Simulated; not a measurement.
# Sn4Au4Y3, PBE: a self-consistent calculation at fixed positions

Program: an electronic-structure code (development build), plane waves with its own PAW datasets. The cell is a known structure type with other elements put in, then strained and with its atoms displaced. It was generated, and needn't be a real material.

## Input

Lengths are in Å, energies in eV and positions fractional. Keys for the starting density, mixing and convergence are left out.

```yaml
crystal:
  lattice:
    - [0.07954, -0.035608, 4.608671]
    - [-0.092207, -7.140804, 0.055283]
    - [7.676542, 3.686022, -2.200977]
  atoms:
    - { symbol: Sn, position: [0.472242, 0.741522, 0.933352] }
    - { symbol: Sn, position: [0.527879, 0.208377, 0.987987] }
    - { symbol: Au, position: [0.33395, 0.140689, 0.665373] }
    - { symbol: Au, position: [0.636423, 0.870925, 0.356977] }
    - { symbol: Au, position: [0.326136, 0.524058, 0.63224] }
    - { symbol: Au, position: [0.666754, 0.509759, 0.380149] }
    - { symbol: "Y", position: [0.058529, 0.542208, 0.017027] }
    - { symbol: "Y", position: [0.163623, 0.11512, 0.295228] }
    - { symbol: "Y", position: [0.867161, 0.867417, 0.730531] }
    - { symbol: Sn, position: [0.260486, 0.755357, 0.437768] }
    - { symbol: Sn, position: [0.806597, 0.265512, 0.543839] }
kpoints:
  mp_grid: { grid: [4, 3, 3], shift: [0.5, 0.5, 0.5] }
magnetization:
  spin_polarized: false
scf:
  occupations: { method: fermi_dirac, width: 0.0219 }
  lower_state_search: "off"
hamiltonian:
  pseudopotentials: { kind: paw }
  xc: pbe
basis:
  ecutwfc: 420
```

## Result

- Free energy: -88242.9009 eV per cell, -8022.0819 eV per atom (its zero depends on the PAW datasets)
- Energy extrapolated to zero smearing: -88242.9000 eV per cell
- Valence electrons: 165
- k-points at the start of the run: 18
- Spin: not polarised

Electrons near each atom are the smooth valence density's integral over a sphere (radii in Å: Sn 1.40, Au 1.40, Y 1.40). The spheres may overlap, only waves up to 11 Å⁻¹ are summed, and the values aren't ionic charges.

| Atom | Electrons |
|---|---|
| Sn 1 | 12.59 |
| Sn 2 | 12.32 |
| Au 3 | 18.07 |
| Au 4 | 18.23 |
| Au 5 | 18.14 |
| Au 6 | 18.01 |
| Y 7 | 8.86 |
| Y 8 | 8.88 |
| Y 9 | 8.85 |
| Sn 10 | 12.78 |
| Sn 11 | 12.53 |

Long-wave Fourier components of the smooth valence density, as its integral over the cell times exp(-iG·r), in electrons:

| h k l | d, Å | Re | Im |
|---|---|---|---|
| 0 0 1 | 7.665 | -38.4 | 6.39 |
| 0 1 -1 | 6.537 | -8.59 | 0.24 |
| 0 1 0 | 6.408 | -5.38 | 6.30 |
| 1 0 0 | 4.454 | -34.2 | -6.12 |
| 1 0 -1 | 4.370 | -18.5 | -0.15 |
| 0 1 -2 | 4.207 | 12.9 | -6.28 |
| 0 1 1 | 4.105 | 14.0 | -1.24 |
| 1 1 -1 | 3.899 | 7.49 | 11.9 |
| 1 -1 0 | 3.842 | 0.23 | 4.74 |
| 0 0 2 | 3.832 | 15.8 | 12.6 |
| 0 2 -1 | 3.569 | -22.3 | -1.18 |
| 1 1 0 | 3.497 | -0.41 | -3.72 |
| 1 -1 1 | 3.495 | -8.69 | -0.98 |
| 1 0 1 | 3.482 | 21.0 | -3.54 |

This state isn't known to be the ground state.
